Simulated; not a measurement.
# S2TlCo2, PBE +U: a self-consistent calculation at fixed positions

Program: an electronic-structure code (development build), plane waves with its own PAW datasets. The cell is a crystal's, with a point defect. It was generated, and needn't be a real material.

## Input

Lengths are in Å, energies in eV and positions fractional. Keys for the starting density, mixing and convergence are left out.

```yaml
crystal:
  lattice:
    - [0.001196, 3.803477, 0.077469]
    - [3.74791, 0.001196, 0.025984]
    - [1.829558, 1.768188, -6.341652]
  atoms:
    - { symbol: S, position: [0.280322, 0.240366, 0.343095] }
    - { symbol: Tl, position: [0.696034, 0.594446, 0.71625] }
    - { symbol: S, position: [0.986043, 0.035587, 0.00924] }
    - { symbol: Co, position: [0.722119, 0.218711, 0.527045] }
    - { symbol: Co, position: [0.237196, 0.738819, 0.509977] }
kpoints:
  mp_grid: { grid: [5, 5, 3], shift: [0.5, 0.0, 0.5] }
magnetization:
  spin_polarized: true
scf:
  occupations: { method: fermi_dirac, width: 0.0242 }
hamiltonian:
  pseudopotentials: { kind: paw }
  xc: pbe
  hubbard:
    projectors: all-electron-ortho-atomic
    sites:
      - { species: Co, l: d, u_eff: 1.09 }
      - { species: S, l: p, u_eff: 0.0 }
    v: [{ species: [Co, S], l: [d, p], v: 1.42, r_cut: 2.293 }]
basis:
  ecutwfc: 420
```

## Result

- Free energy: -23494.3768 eV per cell, -4698.8754 eV per atom (its zero depends on the PAW datasets)
- Energy extrapolated to zero smearing: -23494.3729 eV per cell
- Valence electrons: 59
- k-points at the start of the run: 38
- Spin: collinear
- Total spin moment of the cell: about 0.3 μB

Electrons near each atom are the smooth valence density's integral over a sphere (radii in Å: S 1.32, Tl 1.40, Co 1.39). The spheres may overlap, only waves up to 11 Å⁻¹ are summed, and the values aren't ionic charges. The spin moments are the program's own, from other spheres that don't overlap.

| Atom | Electrons | Spin moment, μB |
|---|---|---|
| S 1 | 5.72 | 0.00 |
| Tl 2 | 11.91 | 0.00 |
| S 3 | 4.95 | 0.23 |
| Co 4 | 17.44 | 0.07 |
| Co 5 | 17.63 | 0.02 |

Long-wave Fourier components of the smooth valence density, as the integral over the cell of the density times exp(-iG·r), in electrons:

| h k l | d, Å | Re | Im |
|---|---|---|---|
| 0 0 1 | 6.389 | -31.3 | 10.0 |
| 1 0 0 | 3.685 | -1.20 | 4.67 |
| 0 1 0 | 3.610 | -1.46 | 0.78 |
| 1 0 1 | 3.603 | -6.08 | -1.87 |
| 0 1 1 | 3.583 | -2.89 | -6.82 |
| 0 0 2 | 3.194 | 20.4 | -6.82 |
| 1 0 -1 | 2.896 | 13.5 | 2.61 |
| 0 1 -1 | 2.833 | 5.92 | 4.64 |
| 0 1 2 | 2.794 | 9.36 | -0.66 |
| 1 0 2 | 2.780 | 10.3 | -4.27 |
| 1 1 1 | 2.669 | -14.2 | -2.43 |
| 1 -1 0 | 2.668 | -15.1 | -3.39 |
| 1 1 0 | 2.498 | 20.4 | 0.43 |
| 1 -1 -1 | 2.479 | 19.3 | 1.21 |

This state isn't known to be the ground state.
